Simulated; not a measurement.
# Sn2ZnNa6, a composed functional: a self-consistent calculation at fixed positions

Program: an electronic-structure code (development build), plane waves with its own PAW datasets. The cell is strained, with displaced atoms. It was generated, and needn't be a real material.

## Input

Lengths are in Å, energies in eV and positions fractional. Keys for the starting density, mixing and convergence are left out.

```yaml
crystal:
  lattice:
    - [0.047313, 5.529163, 0.048691]
    - [5.050304, -2.721026, 0.039616]
    - [1.199924, -0.070749, -9.459173]
  atoms:
    - { symbol: Sn, position: [0.182233, 0.349002, 0.7397] }
    - { symbol: Sn, position: [0.88921, 0.774526, 0.251742] }
    - { symbol: Zn, position: [0.012716, 0.976129, 0.014611] }
    - { symbol: Na, position: [0.48345, 0.933344, 0.745909] }
    - { symbol: Na, position: [0.522245, 0.060901, 0.267322] }
    - { symbol: Na, position: [0.245402, 0.545968, 0.077054] }
    - { symbol: Na, position: [0.690054, 0.409196, 0.939241] }
    - { symbol: Na, position: [0.12877, 0.361626, 0.437062] }
    - { symbol: Na, position: [0.824856, 0.651508, 0.606072] }
kpoints:
  mp_grid: { grid: [2, 2, 1], shift: [0, 0, 0] }
magnetization:
  spin_polarized: false
scf:
  occupations: { method: fermi_dirac }
hamiltonian:
  pseudopotentials: { kind: paw }
  xc:
    exchange: pbe
    correlation: pbe
    exx: [{ coeff: 0.347, omega: 0.497 }, { coeff: 0.083 }]
basis:
  ecutwfc: 420
```

## Result

The hybrid ran on the mesh above. Its free energy and density were then corrected to a 4×4×2 mesh, by adding the change that a PBE run showed between the two meshes.

- Free energy: -24298.6828 eV per cell, -2699.8536 eV per atom (its zero depends on the PAW datasets)
- Valence electrons: 94
- k-points at the start of the run: 4
- Spin: not polarised

Electrons near each atom are the smooth valence density's integral over a sphere (radii in Å: Sn 1.40, Zn 1.40, Na 1.40). The spheres may overlap, only waves up to 11 Å⁻¹ are summed, and the values aren't ionic charges.

| Atom | Electrons |
|---|---|
| Sn 1 | 12.20 |
| Sn 2 | 12.29 |
| Zn 3 | 11.15 |
| Na 4 | 8.26 |
| Na 5 | 8.26 |
| Na 6 | 8.26 |
| Na 7 | 8.26 |
| Na 8 | 8.25 |
| Na 9 | 8.22 |

Long-wave Fourier components of the smooth valence density, as its integral over the cell times exp(-iG·r), in electrons:

| h k l | d, Å | Re | Im |
|---|---|---|---|
| 0 0 1 | 9.473 | 10.2 | 0.22 |
| 0 1 0 | 5.041 | -3.94 | 2.21 |
| 1 0 0 | 4.887 | 14.5 | -2.84 |
| 1 -1 0 | 4.809 | 9.72 | 1.08 |
| 0 0 2 | 4.736 | -10.4 | -4.85 |
| 0 1 1 | 4.676 | 15.5 | -8.12 |
| 1 0 1 | 4.415 | 6.61 | -6.59 |
| 1 -1 -1 | 4.413 | 10.8 | -3.71 |
| 1 0 -1 | 4.274 | -5.15 | 5.01 |
| 0 1 -1 | 4.254 | -5.02 | 9.38 |
| 1 -1 1 | 4.173 | -3.99 | -5.76 |
| 0 1 2 | 3.666 | 1.22 | -2.41 |
| 1 -1 -2 | 3.497 | 9.24 | 2.85 |
| 1 0 2 | 3.471 | 12.2 | -4.68 |

This state isn't known to be the ground state.
